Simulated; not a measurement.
# Nd2O3NAl, PBE: a self-consistent calculation at fixed positions

Program: an electronic-structure code (development build), plane waves with its own PAW datasets. The cell is a crystal's, with a point defect. It was generated, and needn't be a real material.

## Input

Lengths are in Å, energies in eV and positions fractional. Keys for the starting density, mixing and convergence are left out.

```yaml
crystal:
  lattice:
    - [0.066871, 3.639765, 0.044962]
    - [3.63171, 0.066871, 0.016105]
    - [1.822055, 1.777281, -6.339637]
  atoms:
    - { symbol: Nd, position: [0.596836, 0.641136, 0.681022] }
    - { symbol: O, position: [0.145675, 0.205518, 0.644357] }
    - { symbol: "N", position: [0.535069, 0.016593, 0.007078] }
    - { symbol: O, position: [0.987343, 0.521111, 0.975652] }
    - { symbol: Al, position: [0.042748, 0.972273, 0.999949] }
    - { symbol: O, position: [0.86685, 0.830587, 0.330915] }
    - { symbol: Nd, position: [0.324881, 0.392634, 0.296534] }
kpoints:
  mp_grid: { grid: [5, 5, 3], shift: [0.0, 0.5, 0.5] }
magnetization:
  spin_polarized: false
scf:
  occupations: { method: fermi_dirac }
  lower_state_search: "off"
hamiltonian:
  pseudopotentials: { kind: paw }
  xc: pbe
basis:
  ecutwfc: 420
```

## Result

- Free energy: -17291.9011 eV per cell, -2470.2716 eV per atom (its zero depends on the PAW datasets)
- Energy extrapolated to zero smearing: -17291.4080 eV per cell
- Valence electrons: 54
- k-points at the start of the run: 38
- Spin: not polarised

Electrons near each atom are the smooth valence density's integral over a sphere (radii in Å: Nd 1.40, O 0.95, N 1.02, Al 1.40). The spheres may overlap, only waves up to 11 Å⁻¹ are summed, and the values aren't ionic charges.

| Atom | Electrons |
|---|---|
| Nd 1 | 11.63 |
| O 2 | 5.69 |
| N 3 | 5.01 |
| O 4 | 5.81 |
| Al 5 | 4.24 |
| O 6 | 5.71 |
| Nd 7 | 11.71 |

Long-wave Fourier components of the smooth valence density, as its integral over the cell times exp(-iG·r), in electrons:

| h k l | d, Å | Re | Im |
|---|---|---|---|
| 0 0 1 | 6.369 | -1.92 | -0.40 |
| 1 0 0 | 3.520 | -1.94 | -1.78 |
| 0 1 0 | 3.498 | -7.46 | 1.16 |
| 0 1 1 | 3.483 | -1.02 | -0.50 |
| 1 0 1 | 3.475 | -2.48 | -0.23 |
| 0 0 2 | 3.184 | -5.11 | -0.96 |
| 1 0 -1 | 2.796 | 3.95 | 3.10 |
| 0 1 -1 | 2.770 | 1.91 | 0.82 |
| 0 1 2 | 2.748 | 2.52 | -1.25 |
| 1 0 2 | 2.730 | 3.77 | 5.91 |
| 1 1 1 | 2.618 | 11.5 | 2.29 |
| 1 -1 0 | 2.523 | 10.4 | 3.49 |
| 1 1 0 | 2.441 | -10.6 | 1.61 |
| 1 1 2 | 2.402 | -16.6 | -1.44 |

This state isn't known to be the ground state.
